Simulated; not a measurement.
# Si2ZnTe4, PBE: a self-consistent calculation at fixed positions

Program: an electronic-structure code (development build), plane waves with its own PAW datasets. The cell is a known structure type with other elements put in, then strained and with its atoms displaced. It was generated, and needn't be a real material.

## Input

Lengths are in Å, energies in eV and positions fractional. Keys for the starting density, mixing and convergence are left out.

```yaml
crystal:
  lattice:
    - [-0.108069, 5.907184, -0.06857]
    - [5.964667, -0.108069, 0.078846]
    - [2.848001, 2.969391, -6.130264]
  atoms:
    - { symbol: Si, position: [0.561141, 0.538698, 0.940014] }
    - { symbol: Zn, position: [0.085519, 0.013641, 0.969187] }
    - { symbol: Si, position: [0.728175, 0.245531, 0.534389] }
    - { symbol: Te, position: [0.396864, 0.410622, 0.717333] }
    - { symbol: Te, position: [0.617171, 0.155005, 0.228813] }
    - { symbol: Te, position: [0.870814, 0.873916, 0.743463] }
    - { symbol: Te, position: [0.129259, 0.592917, 0.240434] }
kpoints:
  mp_grid: { grid: [4, 4, 3], shift: [0.5, 0.5, 0.5] }
magnetization:
  spin_polarized: false
scf:
  occupations: { method: fermi_dirac }
  lower_state_search: "off"
hamiltonian:
  pseudopotentials: { kind: paw }
  xc: pbe
basis:
  ecutwfc: 420
```

## Result

- Free energy: -32508.3063 eV per cell, -4644.0438 eV per atom (its zero depends on the PAW datasets)
- Energy extrapolated to zero smearing: -32508.2355 eV per cell
- Valence electrons: 84
- k-points at the start of the run: 24
- Spin: not polarised

Electrons near each atom are the smooth valence density's integral over a sphere (radii in Å: Si 1.40, Zn 1.40, Te 1.40). The spheres may overlap, only waves up to 11 Å⁻¹ are summed, and the values aren't ionic charges.

| Atom | Electrons |
|---|---|
| Si 1 | 3.56 |
| Zn 2 | 11.19 |
| Si 3 | 3.36 |
| Te 4 | 14.31 |
| Te 5 | 14.05 |
| Te 6 | 14.33 |
| Te 7 | 14.12 |

Long-wave Fourier components of the smooth valence density, as its integral over the cell times exp(-iG·r), in electrons:

| h k l | d, Å | Re | Im |
|---|---|---|---|
| 0 0 1 | 6.133 | 9.74 | 3.44 |
| 0 1 0 | 5.416 | 2.45 | -4.13 |
| 1 0 1 | 5.366 | 5.49 | -4.79 |
| 0 1 1 | 5.308 | 4.42 | 5.29 |
| 1 0 0 | 5.274 | 4.11 | -0.95 |
| 1 -1 0 | 4.272 | 9.25 | -3.66 |
| 1 1 1 | 4.121 | 8.51 | -0.88 |
| 1 -1 1 | 3.563 | 6.08 | 39.5 |
| 1 -1 -1 | 3.450 | 6.49 | -47.1 |
| 1 1 0 | 3.424 | 12.8 | 34.9 |
| 1 1 2 | 3.417 | 17.6 | -43.2 |
| 0 1 -1 | 3.413 | 13.6 | -1.84 |
| 1 0 2 | 3.397 | 7.92 | 2.26 |
| 0 1 2 | 3.332 | 7.32 | 3.46 |

This state isn't known to be the ground state.
